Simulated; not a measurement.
# K2Al2B2O8, PBE: a self-consistent calculation at fixed positions

Program: an electronic-structure code (development build), plane waves with its own PAW datasets. The cell is a known structure type with other elements put in, then strained and with its atoms displaced. It was generated, and needn't be a real material.

## Input

Lengths are in Å, energies in eV and positions fractional. Keys for the starting density, mixing and convergence are left out.

```yaml
crystal:
  lattice:
    - [5.008315, -0.020005, -0.003189]
    - [-2.521482, 4.351098, 0.003815]
    - [-0.005372, 0.004317, 8.299265]
  atoms:
    - { symbol: K, position: [0.984177, 0.000993, 0.242503] }
    - { symbol: K, position: [0.012761, 0.988468, 0.749377] }
    - { symbol: Al, position: [0.341538, 0.626375, 0.045305] }
    - { symbol: Al, position: [0.681992, 0.309433, 0.562906] }
    - { symbol: B, position: [0.302228, 0.669988, 0.422431] }
    - { symbol: B, position: [0.674757, 0.317896, 0.931619] }
    - { symbol: O, position: [0.412782, 0.985705, 0.479938] }
    - { symbol: O, position: [0.407734, 0.372827, 0.006932] }
    - { symbol: O, position: [0.043266, 0.398901, 0.486555] }
    - { symbol: O, position: [0.640634, 0.04552, 0.97507] }
    - { symbol: O, position: [0.591314, 0.628046, 0.465816] }
    - { symbol: O, position: [0.019872, 0.649201, 0.973709] }
    - { symbol: O, position: [0.324249, 0.669524, 0.238153] }
    - { symbol: O, position: [0.654895, 0.322711, 0.766443] }
kpoints:
  mp_grid: { grid: [4, 4, 2], shift: [0.0, 0.5, 0.0] }
magnetization:
  spin_polarized: false
scf:
  occupations: { method: fermi_dirac }
  lower_state_search: "off"
hamiltonian:
  pseudopotentials: { kind: paw }
  xc: pbe
basis:
  ecutwfc: 420
```

## Result

- Free energy: -9010.0073 eV per cell, -643.5720 eV per atom (its zero depends on the PAW datasets)
- Energy extrapolated to zero smearing: -9009.8596 eV per cell
- Valence electrons: 78
- k-points at the start of the run: 16
- Spin: not polarised

Electrons near each atom are the smooth valence density's integral over a sphere (radii in Å: K 1.40, Al 1.40, B 1.15, O 0.95). The spheres may overlap, only waves up to 11 Å⁻¹ are summed, and the values aren't ionic charges.

| Atom | Electrons |
|---|---|
| K 1 | 7.87 |
| K 2 | 7.88 |
| Al 3 | 5.59 |
| Al 4 | 4.47 |
| B 5 | 4.62 |
| B 6 | 4.96 |
| O 7 | 5.88 |
| O 8 | 5.90 |
| O 9 | 5.88 |
| O 10 | 5.87 |
| O 11 | 5.60 |
| O 12 | 5.67 |
| O 13 | 5.83 |
| O 14 | 5.94 |

Long-wave Fourier components of the smooth valence density, as its integral over the cell times exp(-iG·r), in electrons:

| h k l | d, Å | Re | Im |
|---|---|---|---|
| 0 0 1 | 8.299 | 1.64 | -0.80 |
| 1 -1 0 | 4.353 | -1.75 | 0.71 |
| 0 1 0 | 4.341 | 0.91 | 0.00 |
| 1 0 0 | 4.323 | -1.30 | -1.13 |
| 0 0 2 | 4.150 | 11.1 | 8.20 |
| 1 -1 -1 | 3.858 | -11.7 | -4.13 |
| 1 -1 1 | 3.853 | 12.8 | -7.07 |
| 0 1 1 | 3.848 | 10.6 | -2.01 |
| 0 1 -1 | 3.845 | -9.94 | -4.45 |
| 1 0 -1 | 3.835 | 10.5 | 1.96 |
| 1 0 1 | 3.833 | -9.46 | 3.86 |
| 1 -1 -2 | 3.006 | -12.3 | 5.00 |
| 1 -1 2 | 3.001 | -10.2 | -2.33 |
| 0 1 2 | 3.001 | -11.2 | -1.84 |

This state isn't known to be the ground state.
